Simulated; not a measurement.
# Sr2AuF2Br2, r2SCAN: a self-consistent calculation at fixed positions

Program: an electronic-structure code (development build), plane waves with its own PAW datasets. The cell is a known structure type with other elements put in, then strained and with its atoms displaced. It was generated, and needn't be a real material.

## Input

Lengths are in Å, energies in eV and positions fractional. Keys for the starting density, mixing and convergence are left out.

```yaml
crystal:
  lattice:
    - [0.031129, 4.132044, -0.000938]
    - [4.118367, 0.031129, 0.072774]
    - [1.918515, 2.083601, -9.053155]
  atoms:
    - { symbol: Sr, position: [0.35586, 0.392563, 0.198222] }
    - { symbol: Sr, position: [0.565969, 0.614032, 0.784521] }
    - { symbol: Au, position: [0.041215, 0.039876, 0.965951] }
    - { symbol: F, position: [0.45433, 0.976501, 0.004779] }
    - { symbol: F, position: [0.975244, 0.484691, 0.011147] }
    - { symbol: Br, position: [0.114778, 0.184687, 0.704082] }
    - { symbol: Br, position: [0.803692, 0.886192, 0.297047] }
kpoints:
  mp_grid: { grid: [5, 5, 2], shift: [0.0, 0.5, 0.0] }
magnetization:
  spin_polarized: false
scf:
  occupations: { method: fermi_dirac }
  lower_state_search: "off"
hamiltonian:
  pseudopotentials: { kind: paw }
  xc: r2scan
basis:
  ecutwfc: 500
```

## Result

- Free energy: -27482.6599 eV per cell, -3926.0943 eV per atom (its zero depends on the PAW datasets)
- Energy extrapolated to zero smearing: -27482.6269 eV per cell
- Valence electrons: 67
- k-points at the start of the run: 26
- Spin: not polarised

Electrons near each atom are the smooth valence density's integral over a sphere (radii in Å: Sr 1.40, Au 1.40, F 0.96, Br 1.40). The spheres may overlap, only waves up to 11 Å⁻¹ are summed, and the values aren't ionic charges.

| Atom | Electrons |
|---|---|
| Sr 1 | 8.03 |
| Sr 2 | 8.09 |
| Au 3 | 18.68 |
| F 4 | 6.89 |
| F 5 | 6.83 |
| Br 6 | 6.36 |
| Br 7 | 6.20 |

Long-wave Fourier components of the smooth valence density, as its integral over the cell times exp(-iG·r), in electrons:

| h k l | d, Å | Re | Im |
|---|---|---|---|
| 0 0 1 | 9.085 | 32.3 | 3.42 |
| 0 0 2 | 4.542 | 7.08 | 3.91 |
| 0 1 0 | 4.045 | 9.58 | -4.16 |
| 1 0 1 | 4.030 | 10.6 | -3.19 |
| 1 0 0 | 4.028 | 9.46 | -5.52 |
| 0 1 1 | 3.985 | 9.34 | -1.47 |
| 0 1 -1 | 3.461 | 9.45 | -4.59 |
| 1 0 2 | 3.414 | 10.2 | 0.71 |
| 1 0 -1 | 3.412 | 9.08 | -7.39 |
| 0 1 2 | 3.350 | 9.64 | 4.88 |
| 0 0 3 | 3.028 | 18.0 | 4.34 |
| 1 1 1 | 2.938 | 14.9 | -3.77 |
| 1 -1 0 | 2.894 | 14.0 | 3.64 |
| 1 1 0 | 2.816 | -0.07 | -8.53 |

This state isn't known to be the ground state.
